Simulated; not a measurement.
# Tl2TiCl6, a composed functional: a self-consistent calculation at fixed positions

Program: an electronic-structure code (development build), plane waves with its own PAW datasets. The cell is a known structure type with other elements put in, at an estimated volume. It was generated, and needn't be a real material.

## Input

Lengths are in Å, energies in eV and positions fractional. Keys for the starting density, mixing and convergence are left out.

```yaml
crystal:
  lattice:
    - [0.0, 4.83450067, 4.83450067]
    - [4.83450067, 0.0, 4.83450067]
    - [4.83450067, 4.83450067, 0.0]
  atoms:
    - { symbol: Tl, position: [0.25, 0.25, 0.25] }
    - { symbol: Tl, position: [0.75, 0.75, 0.75] }
    - { symbol: Ti, position: [0.0, 0.0, 0.0], spin: 1.0 }
    - { symbol: Cl, position: [0.76, 0.24, 0.24] }
    - { symbol: Cl, position: [0.24, 0.76, 0.24] }
    - { symbol: Cl, position: [0.24, 0.76, 0.76] }
    - { symbol: Cl, position: [0.76, 0.24, 0.76] }
    - { symbol: Cl, position: [0.24, 0.24, 0.76] }
    - { symbol: Cl, position: [0.76, 0.76, 0.24] }
kpoints:
  mp_grid: { grid: [3, 3, 3], shift: [0.0, 0.0, 0.0] }
magnetization:
  spin_polarized: true
scf:
  occupations: { method: fermi_dirac }
hamiltonian:
  pseudopotentials: { kind: paw }
  xc:
    exchange: { pbe: { weight: 1.0, kappa: 0.781, mu: 0.1078 } }
    correlation: { lda: 1.0 }
basis:
  ecutwfc: 420
```

## Result

- Free energy: -31628.2990 eV per cell, -3514.2554 eV per atom (its zero depends on the PAW datasets)
- Energy extrapolated to zero smearing: -31628.2989 eV per cell
- Valence electrons: 80
- k-points at the start of the run: 4
- Spin: collinear, with every site's spin moment under 0.01 μB

Electrons near each atom are the smooth valence density's integral over a sphere (radii in Å: Tl 1.40, Ti 1.40, Cl 1.28). The spheres may overlap, only waves up to 11 Å⁻¹ are summed, and the values aren't ionic charges.

| Atom | Electrons |
|---|---|
| Tl 1 | 11.11 |
| Tl 2 | 11.11 |
| Ti 3 | 11.21 |
| Cl 4 | 6.24 |
| Cl 5 | 6.24 |
| Cl 6 | 6.24 |
| Cl 7 | 6.24 |
| Cl 8 | 6.24 |
| Cl 9 | 6.24 |

Long-wave Fourier components of the smooth valence density, as its integral over the cell times exp(-iG·r), in electrons:

| h k l | d, Å | Re | Im |
|---|---|---|---|
| 0 0 1 | 5.582 | 12.1 | 0.00 |
| 0 1 0 | 5.582 | 12.1 | 0.00 |
| 1 0 0 | 5.582 | 12.1 | 0.00 |
| 1 1 1 | 5.582 | 12.1 | 0.00 |
| 0 1 1 | 4.835 | 0.72 | 0.00 |
| 1 0 1 | 4.835 | 0.72 | 0.00 |
| 1 1 0 | 4.835 | 0.72 | 0.00 |
| 0 1 -1 | 3.418 | 15.3 | 0.00 |
| 1 0 -1 | 3.418 | 15.3 | 0.00 |
| 1 1 2 | 3.418 | 15.3 | 0.00 |
| 1 2 1 | 3.418 | 15.3 | 0.00 |
| 1 -1 0 | 3.418 | 15.3 | 0.00 |
| 2 1 1 | 3.418 | 15.3 | 0.00 |
| 0 1 2 | 2.915 | 6.55 | 0.00 |

This state isn't known to be the ground state.
